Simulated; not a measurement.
# Mg2Nd2, PBE: a self-consistent calculation at fixed positions

Program: an electronic-structure code (development build), plane waves with its own PAW datasets. The cell matches entry 1523334 of the Crystallography Open Database, at 0.996 times its volume per atom.

## Input

Lengths are in Å, energies in eV and positions fractional. Keys for the starting density, mixing and convergence are left out.

```yaml
crystal:
  lattice:
    - [3.85465187, 3.85465187, 0.0]
    - [0.0, 3.85465187, 3.85465187]
    - [3.85465187, 0.0, 3.85465187]
  atoms:
    - { symbol: Mg, position: [0.0, 0.0, 0.0] }
    - { symbol: Mg, position: [0.5, 0.5, 0.5] }
    - { symbol: Nd, position: [0.25, 0.25, 0.25], spin: 3.0 }
    - { symbol: Nd, position: [0.75, 0.75, 0.75], spin: 3.0 }
kpoints:
  mp_grid: { grid: [4, 4, 4], shift: [0.0, 0.0, 0.0] }
magnetization:
  spin_polarized: true
scf:
  occupations: { method: gaussian, width: 0.0134 }
hamiltonian:
  pseudopotentials: { kind: paw }
  xc: pbe
basis:
  ecutwfc: 420
```

## Result

- Free energy: -18509.7780 eV per cell, -4627.4445 eV per atom (its zero depends on the PAW datasets)
- Energy extrapolated to zero smearing: -18509.7777 eV per cell
- Valence electrons: 48
- k-points at the start of the run: 36 (the crystal's symmetry wasn't imposed)
- Spin: collinear
- Total spin moment of the cell: about 7.8 μB

Electrons near each atom are the smooth valence density's integral over a sphere (radii in Å: Mg 1.40, Nd 1.40). The spheres may overlap, only waves up to 11 Å⁻¹ are summed, and the values aren't ionic charges. The spin moments are the program's own, from other spheres that don't overlap.

| Atom | Electrons | Spin moment, μB |
|---|---|---|
| Mg 1 | 8.97 | 0.07 |
| Mg 2 | 8.97 | 0.07 |
| Nd 3 | 11.54 | 3.50 |
| Nd 4 | 11.54 | 3.50 |

Long-wave Fourier components of the smooth valence density, as its integral over the cell times exp(-iG·r), in electrons:

| h k l | d, Å | Re | Im |
|---|---|---|---|
| 0 1 1 | 3.855 | -1.23 | 0.00 |
| 1 0 1 | 3.855 | -1.23 | 0.00 |
| 1 1 0 | 3.855 | -1.23 | 0.00 |
| 0 1 -1 | 2.726 | 25.1 | 0.00 |
| 1 0 -1 | 2.726 | 25.1 | 0.00 |
| 1 1 2 | 2.726 | 25.1 | 0.00 |
| 1 2 1 | 2.726 | 25.1 | 0.00 |
| 1 -1 0 | 2.726 | 25.1 | 0.00 |
| 2 1 1 | 2.726 | 25.1 | 0.00 |
| 0 0 2 | 2.225 | 3.78 | 0.00 |
| 0 2 0 | 2.225 | 3.78 | 0.00 |
| 2 0 0 | 2.225 | 3.79 | 0.00 |
| 2 2 2 | 2.225 | 3.79 | 0.00 |
| 0 2 2 | 1.927 | 17.2 | 0.00 |

This state isn't known to be the ground state. An open f shell has many self-consistent states, and a run often ends in a higher one.
